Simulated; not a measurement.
# PtK2Br6, PBE: a self-consistent calculation at fixed positions

Program: an electronic-structure code (development build), plane waves with its own PAW datasets. The cell is strained, with displaced atoms. It was generated, and needn't be a real material.

## Input

Lengths are in Å, energies in eV and positions fractional. Keys for the starting density, mixing and convergence are left out.

```yaml
crystal:
  lattice:
    - [-0.012426, 5.160497, 5.220138]
    - [5.216921, -0.026788, 5.234501]
    - [5.18352, 5.141458, 0.006613]
  atoms:
    - { symbol: Pt, position: [0.981281, 0.982436, 0.022328] }
    - { symbol: K, position: [0.262168, 0.212404, 0.262996] }
    - { symbol: K, position: [0.763355, 0.720383, 0.746302] }
    - { symbol: Br, position: [0.769437, 0.281541, 0.262466] }
    - { symbol: Br, position: [0.252408, 0.73169, 0.235818] }
    - { symbol: Br, position: [0.20178, 0.753202, 0.803952] }
    - { symbol: Br, position: [0.768871, 0.245635, 0.756132] }
    - { symbol: Br, position: [0.224317, 0.23707, 0.804897] }
    - { symbol: Br, position: [0.766039, 0.768074, 0.208026] }
kpoints:
  mp_grid: { grid: [3, 3, 3], shift: [0.5, 0.0, 0.0] }
magnetization:
  spin_polarized: false
scf:
  occupations: { method: fermi_dirac }
  lower_state_search: "off"
hamiltonian:
  pseudopotentials: { kind: paw }
  xc: pbe
basis:
  ecutwfc: 420
```

## Result

- Free energy: -32305.4598 eV per cell, -3589.4955 eV per atom (its zero depends on the PAW datasets)
- Energy extrapolated to zero smearing: -32305.4576 eV per cell
- Valence electrons: 78
- k-points at the start of the run: 14
- Spin: not polarised

Electrons near each atom are the smooth valence density's integral over a sphere (radii in Å: Pt 1.40, K 1.40, Br 1.40). The spheres may overlap, only waves up to 11 Å⁻¹ are summed, and the values aren't ionic charges.

| Atom | Electrons |
|---|---|
| Pt 1 | 17.13 |
| K 2 | 7.79 |
| K 3 | 7.79 |
| Br 4 | 6.00 |
| Br 5 | 6.07 |
| Br 6 | 6.18 |
| Br 7 | 6.08 |
| Br 8 | 6.06 |
| Br 9 | 6.29 |

Long-wave Fourier components of the smooth valence density, as its integral over the cell times exp(-iG·r), in electrons:

| h k l | d, Å | Re | Im |
|---|---|---|---|
| 0 1 0 | 6.031 | 15.5 | 1.69 |
| 1 0 0 | 6.009 | 20.0 | 2.04 |
| 1 1 1 | 5.989 | 14.9 | 1.75 |
| 0 0 1 | 5.979 | 20.2 | -2.59 |
| 1 1 0 | 5.224 | 10.7 | 1.22 |
| 0 1 1 | 5.206 | 11.6 | 0.71 |
| 1 0 1 | 5.164 | 11.0 | 0.29 |
| 1 2 1 | 3.695 | 16.0 | 9.80 |
| 1 -1 0 | 3.683 | 16.1 | -3.42 |
| 1 0 -1 | 3.680 | 17.4 | -0.75 |
| 0 1 -1 | 3.675 | 16.0 | 6.12 |
| 2 1 1 | 3.670 | 15.6 | 2.10 |
| 1 1 2 | 3.650 | 16.6 | 2.60 |
| 1 2 0 | 3.153 | 4.89 | 3.75 |

This state isn't known to be the ground state.
